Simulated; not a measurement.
# Hg3Lu3PrB6, PBE: a self-consistent calculation at fixed positions

Program: an electronic-structure code (development build), plane waves with its own PAW datasets. The cell is a stack of two films. It was generated, and needn't be a real material.

## Input

Lengths are in Å, energies in eV and positions fractional. Keys for the starting density, mixing and convergence are left out.

```yaml
crystal:
  lattice:
    - [3.841285, -0.002469, -0.016472]
    - [-0.002469, 3.856643, 0.013007]
    - [-0.063671, 0.05028, 14.947388]
  atoms:
    - { symbol: Hg, position: [0.393369, 0.998303, 0.053692] }
    - { symbol: Hg, position: [0.390847, 6.8e-05, 0.26787] }
    - { symbol: Hg, position: [0.405391, 0.00667, 0.473965] }
    - { symbol: Lu, position: [0.906194, 0.499613, 0.157799] }
    - { symbol: Lu, position: [0.918232, 0.508743, 0.367789] }
    - { symbol: Lu, position: [0.901098, 0.506328, 0.57937] }
    - { symbol: Pr, position: [0.495124, 0.249627, 0.780911] }
    - { symbol: B, position: [0.692237, 0.768331, 0.937951] }
    - { symbol: B, position: [0.300493, 0.75356, 0.938302] }
    - { symbol: B, position: [0.988155, 0.457934, 0.939151] }
    - { symbol: B, position: [0.002061, 0.050976, 0.937182] }
    - { symbol: B, position: [0.003694, 0.760342, 0.844692] }
    - { symbol: B, position: [0.992911, 0.752178, 0.720131] }
kpoints:
  mp_grid: { grid: [5, 5, 2], shift: [0.0, 0.5, 0.5] }
magnetization:
  spin_polarized: false
scf:
  occupations: { method: fermi_dirac }
  lower_state_search: "off"
hamiltonian:
  pseudopotentials: { kind: paw }
  xc: pbe
basis:
  ecutwfc: 420
```

## Result

- Free energy: -93505.2432 eV per cell, -7192.7110 eV per atom (its zero depends on the PAW datasets)
- Energy extrapolated to zero smearing: -93504.9842 eV per cell
- Valence electrons: 166
- k-points at the start of the run: 25
- Spin: not polarised

Electrons near each atom are the smooth valence density's integral over a sphere (radii in Å: Hg 1.40, Lu 1.40, Pr 1.40, B 1.15). The spheres may overlap, only waves up to 11 Å⁻¹ are summed, and the values aren't ionic charges.

| Atom | Electrons |
|---|---|
| Hg 1 | 18.95 |
| Hg 2 | 18.73 |
| Hg 3 | 18.72 |
| Lu 4 | 22.80 |
| Lu 5 | 22.88 |
| Lu 6 | 22.87 |
| Pr 7 | 10.37 |
| B 8 | 3.83 |
| B 9 | 4.04 |
| B 10 | 3.59 |
| B 11 | 3.79 |
| B 12 | 3.21 |
| B 13 | 2.66 |

Long-wave Fourier components of the smooth valence density, as its integral over the cell times exp(-iG·r), in electrons:

| h k l | d, Å | Re | Im |
|---|---|---|---|
| 0 0 1 | 14.947 | -13.4 | -34.0 |
| 0 0 2 | 7.473 | 8.84 | -5.87 |
| 0 0 3 | 4.982 | -8.35 | -2.01 |
| 0 1 0 | 3.857 | -13.3 | 0.45 |
| 1 0 0 | 3.841 | 12.3 | 4.62 |
| 0 1 1 | 3.740 | 20.2 | 0.52 |
| 0 0 4 | 3.737 | -6.32 | -15.8 |
| 0 1 -1 | 3.728 | 14.2 | 1.46 |
| 1 0 -1 | 3.728 | -9.41 | -5.70 |
| 1 0 1 | 3.713 | -15.1 | -13.7 |
| 0 1 2 | 3.437 | 9.25 | 18.6 |
| 1 0 -2 | 3.428 | -11.3 | 5.56 |
| 0 1 -2 | 3.418 | 9.64 | -7.58 |
| 1 0 2 | 3.405 | 5.62 | -14.3 |

This state isn't known to be the ground state.
